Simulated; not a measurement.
# Sr2Cu3S2O, r2SCAN: a self-consistent calculation at fixed positions

Program: an electronic-structure code (development build), plane waves with its own PAW datasets. The cell is a crystal's, with a point defect. It was generated, and needn't be a real material.

## Input

Lengths are in Å, energies in eV and positions fractional. Keys for the starting density, mixing and convergence are left out.

```yaml
crystal:
  lattice:
    - [-0.115851, 3.961026, 0.097765]
    - [3.854969, -0.115851, 0.002634]
    - [1.863439, 1.695416, -9.186438]
  atoms:
    - { symbol: Sr, position: [0.583946, 0.593783, 0.813485] }
    - { symbol: Sr, position: [0.400702, 0.409328, 0.16562] }
    - { symbol: Cu, position: [0.000988, 0.994995, 0.008186] }
    - { symbol: S, position: [0.199979, 0.191852, 0.653906] }
    - { symbol: S, position: [0.779634, 0.82873, 0.354416] }
    - { symbol: Cu, position: [0.202211, 0.724414, 0.506097] }
    - { symbol: Cu, position: [0.765226, 0.250594, 0.499555] }
    - { symbol: O, position: [0.480685, 0.9939, 0.017033] }
kpoints:
  mp_grid: { grid: [5, 5, 2], shift: [0.0, 0.5, 0.0] }
magnetization:
  spin_polarized: false
scf:
  occupations: { method: fermi_dirac }
  lower_state_search: "off"
hamiltonian:
  pseudopotentials: { kind: paw }
  xc: r2scan
basis:
  ecutwfc: 500
```

## Result

- Free energy: -29390.6069 eV per cell, -3673.8259 eV per atom (its zero depends on the PAW datasets)
- Energy extrapolated to zero smearing: -29390.5813 eV per cell
- Valence electrons: 95
- k-points at the start of the run: 26
- Spin: not polarised

Electrons near each atom are the smooth valence density's integral over a sphere (radii in Å: Sr 1.40, Cu 1.40, S 1.32, O 0.95). The spheres may overlap, only waves up to 11 Å⁻¹ are summed, and the values aren't ionic charges.

| Atom | Electrons |
|---|---|
| Sr 1 | 8.05 |
| Sr 2 | 8.17 |
| Cu 3 | 18.68 |
| S 4 | 5.51 |
| S 5 | 5.47 |
| Cu 6 | 18.72 |
| Cu 7 | 18.71 |
| O 8 | 5.72 |

Long-wave Fourier components of the smooth valence density, as its integral over the cell times exp(-iG·r), in electrons:

| h k l | d, Å | Re | Im |
|---|---|---|---|
| 0 0 1 | 9.228 | -11.0 | -0.25 |
| 0 0 2 | 4.614 | 44.8 | -5.02 |
| 1 0 0 | 3.904 | 9.14 | -0.46 |
| 1 0 1 | 3.826 | -0.10 | -2.44 |
| 0 1 0 | 3.772 | 11.5 | 0.37 |
| 0 1 1 | 3.766 | 16.3 | -1.44 |
| 1 0 -1 | 3.402 | -0.79 | -1.83 |
| 0 1 -1 | 3.269 | 18.0 | 2.37 |
| 0 1 2 | 3.258 | 13.0 | -1.15 |
| 1 0 2 | 3.253 | 9.69 | -0.76 |
| 0 0 3 | 3.076 | -14.4 | -4.41 |
| 1 -1 0 | 2.843 | -5.15 | -0.46 |
| 1 0 -2 | 2.767 | 28.2 | 0.65 |
| 1 -1 -1 | 2.743 | 38.0 | -0.01 |

This state isn't known to be the ground state.
